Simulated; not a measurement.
# As2Rh2La2, PBE: a self-consistent calculation at fixed positions

Program: an electronic-structure code (development build), plane waves with its own PAW datasets. The cell is strained, with displaced atoms. It was generated, and needn't be a real material.

## Input

Lengths are in Å, energies in eV and positions fractional. Keys for the starting density, mixing and convergence are left out.

```yaml
crystal:
  lattice:
    - [0.007383, 4.215604, 0.008552]
    - [4.233944, 0.007383, -0.075277]
    - [2.255055, 2.096225, -7.252644]
  atoms:
    - { symbol: As, position: [0.026034, 0.96428, 0.01557] }
    - { symbol: As, position: [0.712451, 0.189098, 0.482827] }
    - { symbol: Rh, position: [0.149941, 0.159706, 0.708943] }
    - { symbol: Rh, position: [0.907583, 0.345733, 0.136755] }
    - { symbol: La, position: [0.621349, 0.647371, 0.839688] }
    - { symbol: La, position: [0.299637, 0.799321, 0.360509] }
kpoints:
  mp_grid: { grid: [5, 5, 3], shift: [0.5, 0.5, 0.5] }
magnetization:
  spin_polarized: false
scf:
  occupations: { method: fermi_dirac }
  lower_state_search: "off"
hamiltonian:
  pseudopotentials: { kind: paw }
  xc: pbe
basis:
  ecutwfc: 420
```

## Result

- Free energy: -35023.2724 eV per cell, -5837.2121 eV per atom (its zero depends on the PAW datasets)
- Energy extrapolated to zero smearing: -35023.2071 eV per cell
- Valence electrons: 86
- k-points at the start of the run: 38
- Spin: not polarised

Electrons near each atom are the smooth valence density's integral over a sphere (radii in Å: As 1.40, Rh 1.40, La 1.40). The spheres may overlap, only waves up to 11 Å⁻¹ are summed, and the values aren't ionic charges.

| Atom | Electrons |
|---|---|
| As 1 | 14.98 |
| As 2 | 14.30 |
| Rh 3 | 16.51 |
| Rh 4 | 16.69 |
| La 5 | 8.33 |
| La 6 | 8.25 |

Long-wave Fourier components of the smooth valence density, as its integral over the cell times exp(-iG·r), in electrons:

| h k l | d, Å | Re | Im |
|---|---|---|---|
| 0 0 1 | 7.216 | 5.28 | 1.14 |
| 0 1 1 | 4.101 | -0.86 | 14.6 |
| 1 0 0 | 4.051 | 21.3 | 4.65 |
| 1 0 1 | 4.042 | 27.2 | -4.05 |
| 0 1 0 | 4.021 | 13.8 | -19.6 |
| 0 0 2 | 3.608 | 6.25 | -8.01 |
| 0 1 2 | 3.236 | -8.64 | 1.25 |
| 1 0 -1 | 3.177 | 7.71 | 1.89 |
| 1 0 2 | 3.164 | 2.61 | -4.47 |
| 0 1 -1 | 3.122 | -3.18 | 1.45 |
| 1 1 1 | 2.992 | 4.22 | -18.7 |
| 1 -1 0 | 2.981 | 0.10 | 3.05 |
| 1 1 2 | 2.786 | 9.36 | 21.7 |
| 1 -1 -1 | 2.784 | 12.0 | -24.8 |

This state isn't known to be the ground state.
